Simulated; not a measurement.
# Ni2Cs2F6, a composed functional: a self-consistent calculation at fixed positions

Program: an electronic-structure code (development build), plane waves with its own PAW datasets. The cell matches entry 1527099 of the Crystallography Open Database, at 0.975 times its volume per atom.

## Input

Lengths are in Å, energies in eV and positions fractional. Keys for the starting density, mixing and convergence are left out.

```yaml
crystal:
  lattice:
    - [6.18292247, 0.0, 0.0]
    - [-3.09146123, 5.35456355, 0.0]
    - [0.0, 0.0, 5.18052757]
  atoms:
    - { symbol: Ni, position: [0.0, 0.0, 0.0] }
    - { symbol: Ni, position: [0.0, 0.0, 0.5] }
    - { symbol: Cs, position: [0.3333, 0.6667, 0.75] }
    - { symbol: Cs, position: [0.6666, 0.3333, 0.25] }
    - { symbol: F, position: [0.8569, 0.7138, 0.25] }
    - { symbol: F, position: [0.1431, 0.8569, 0.75] }
    - { symbol: F, position: [0.2862, 0.1431, 0.25] }
    - { symbol: F, position: [0.1431, 0.2862, 0.75] }
    - { symbol: F, position: [0.8569, 0.1431, 0.25] }
    - { symbol: F, position: [0.7138, 0.8569, 0.75] }
kpoints:
  mp_grid: { grid: [4, 4, 4], shift: [0.0, 0.0, 0.5] }
magnetization:
  spin_polarized: false
scf:
  occupations: { method: fermi_dirac, width: 0.1343 }
  lower_state_search: "off"
hamiltonian:
  pseudopotentials: { kind: paw }
  xc: { exchange: r2scan, correlation: pbesol }
basis:
  ecutwfc: 500
```

## Result

- Free energy: -27951.3784 eV per cell, -2795.1378 eV per atom (its zero depends on the PAW datasets)
- Energy extrapolated to zero smearing: -27951.0737 eV per cell
- Valence electrons: 96
- k-points at the start of the run: 14
- Spin: not polarised

Electrons near each atom are the smooth valence density's integral over a sphere (radii in Å: Ni 1.38, Cs 1.40, F 0.96). The spheres may overlap, only waves up to 11 Å⁻¹ are summed, and the values aren't ionic charges.

| Atom | Electrons |
|---|---|
| Ni 1 | 17.84 |
| Ni 2 | 17.84 |
| Cs 3 | 7.28 |
| Cs 4 | 7.28 |
| F 5 | 6.85 |
| F 6 | 6.85 |
| F 7 | 6.85 |
| F 8 | 6.85 |
| F 9 | 6.85 |
| F 10 | 6.85 |

Long-wave Fourier components of the smooth valence density, as its integral over the cell times exp(-iG·r), in electrons:

| h k l | d, Å | Re | Im |
|---|---|---|---|
| 1 0 0 | 5.355 | 39.4 | 0.00 |
| 1 -1 0 | 5.355 | 39.4 | 0.00 |
| 0 1 0 | 5.355 | 39.4 | 0.00 |
| 1 0 1 | 3.723 | 14.7 | 0.00 |
| 1 0 -1 | 3.723 | -14.7 | 0.00 |
| 1 -1 1 | 3.723 | -14.7 | 0.00 |
| 1 -1 -1 | 3.723 | 14.7 | 0.00 |
| 0 1 1 | 3.723 | -14.7 | 0.00 |
| 0 1 -1 | 3.723 | 14.7 | 0.00 |
| 2 -1 0 | 3.091 | 24.8 | 0.00 |
| 1 1 0 | 3.091 | 24.8 | 0.00 |
| 1 -2 0 | 3.091 | 24.8 | 0.00 |
| 2 0 0 | 2.677 | 9.51 | 0.00 |
| 2 -2 0 | 2.677 | 9.51 | 0.00 |

This state isn't known to be the ground state.
